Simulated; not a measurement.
# Ca2Ni2Ga4, r2SCAN +U: a self-consistent calculation at fixed positions

Program: an electronic-structure code (development build), plane waves with its own PAW datasets. The cell matches entry 8103269 of the Crystallography Open Database, at 1.024 times its volume per atom.

## Input

Lengths are in Å, energies in eV and positions fractional. Keys for the starting density, mixing and convergence are left out.

```yaml
crystal:
  lattice:
    - [4.090668, 0.0, 0.0]
    - [2.045334, -5.223923, 0.0]
    - [0.0, 0.0, -7.015569]
  atoms:
    - { symbol: Ca, position: [0.4421, 0.1158, 0.25] }
    - { symbol: Ca, position: [0.5579, 0.8842, 0.75] }
    - { symbol: Ni, position: [0.2814, 0.4372, 0.75] }
    - { symbol: Ni, position: [0.7186, 0.5628, 0.25] }
    - { symbol: Ga, position: [0.1608, 0.6784, 0.4432] }
    - { symbol: Ga, position: [0.8392, 0.3216, 0.9432] }
    - { symbol: Ga, position: [0.8392, 0.3216, 0.5568] }
    - { symbol: Ga, position: [0.1608, 0.6784, 0.0568] }
kpoints:
  mp_grid: { grid: [5, 4, 3], shift: [0.5, 0.0, 0.0] }
magnetization:
  spin_polarized: false
scf:
  occupations: { method: fermi_dirac, width: 0.0201 }
  lower_state_search: "off"
hamiltonian:
  pseudopotentials: { kind: paw }
  xc: r2scan
  hubbard:
    projectors: all-electron-ortho-atomic
    sites: [{ species: Ni, l: d, u_eff: 4.14 }]
basis:
  ecutwfc: 500
```

## Result

- Free energy: -30495.4742 eV per cell, -3811.9343 eV per atom (its zero depends on the PAW datasets)
- Energy extrapolated to zero smearing: -30495.4721 eV per cell
- Valence electrons: 108
- k-points at the start of the run: 22
- Spin: not polarised

Electrons near each atom are the smooth valence density's integral over a sphere (radii in Å: Ca 1.40, Ni 1.38, Ga 1.40). The spheres may overlap, only waves up to 11 Å⁻¹ are summed, and the values aren't ionic charges.

| Atom | Electrons |
|---|---|
| Ca 1 | 8.45 |
| Ca 2 | 8.45 |
| Ni 3 | 17.86 |
| Ni 4 | 17.86 |
| Ga 5 | 12.08 |
| Ga 6 | 12.08 |
| Ga 7 | 12.08 |
| Ga 8 | 12.08 |

Eigenvalues of the Hubbard occupation matrices (for one spin):

- Ni 3 3d: 0.87 0.89 0.92 0.93 0.94
- Ni 4 3d: 0.87 0.89 0.92 0.93 0.94

Long-wave Fourier components of the smooth valence density, as its integral over the cell times exp(-iG·r), in electrons:

| h k l | d, Å | Re | Im |
|---|---|---|---|
| 0 1 0 | 5.224 | -38.2 | 0.00 |
| 0 1 1 | 4.190 | 15.9 | 0.00 |
| 0 1 -1 | 4.190 | -15.9 | 0.00 |
| 1 0 0 | 3.809 | 3.40 | 0.00 |
| 1 1 0 | 3.809 | 3.40 | 0.00 |
| 0 0 2 | 3.508 | -12.2 | 0.00 |
| 1 0 1 | 3.348 | 12.6 | 0.00 |
| 1 0 -1 | 3.348 | -12.6 | 0.00 |
| 1 1 1 | 3.348 | -12.6 | 0.00 |
| 1 1 -1 | 3.348 | 12.6 | 0.00 |
| 0 1 2 | 2.912 | 5.13 | 0.00 |
| 0 1 -2 | 2.912 | 5.13 | 0.00 |
| 1 2 0 | 2.652 | -23.8 | 0.00 |
| 1 -1 0 | 2.652 | -23.8 | 0.00 |

This state isn't known to be the ground state.
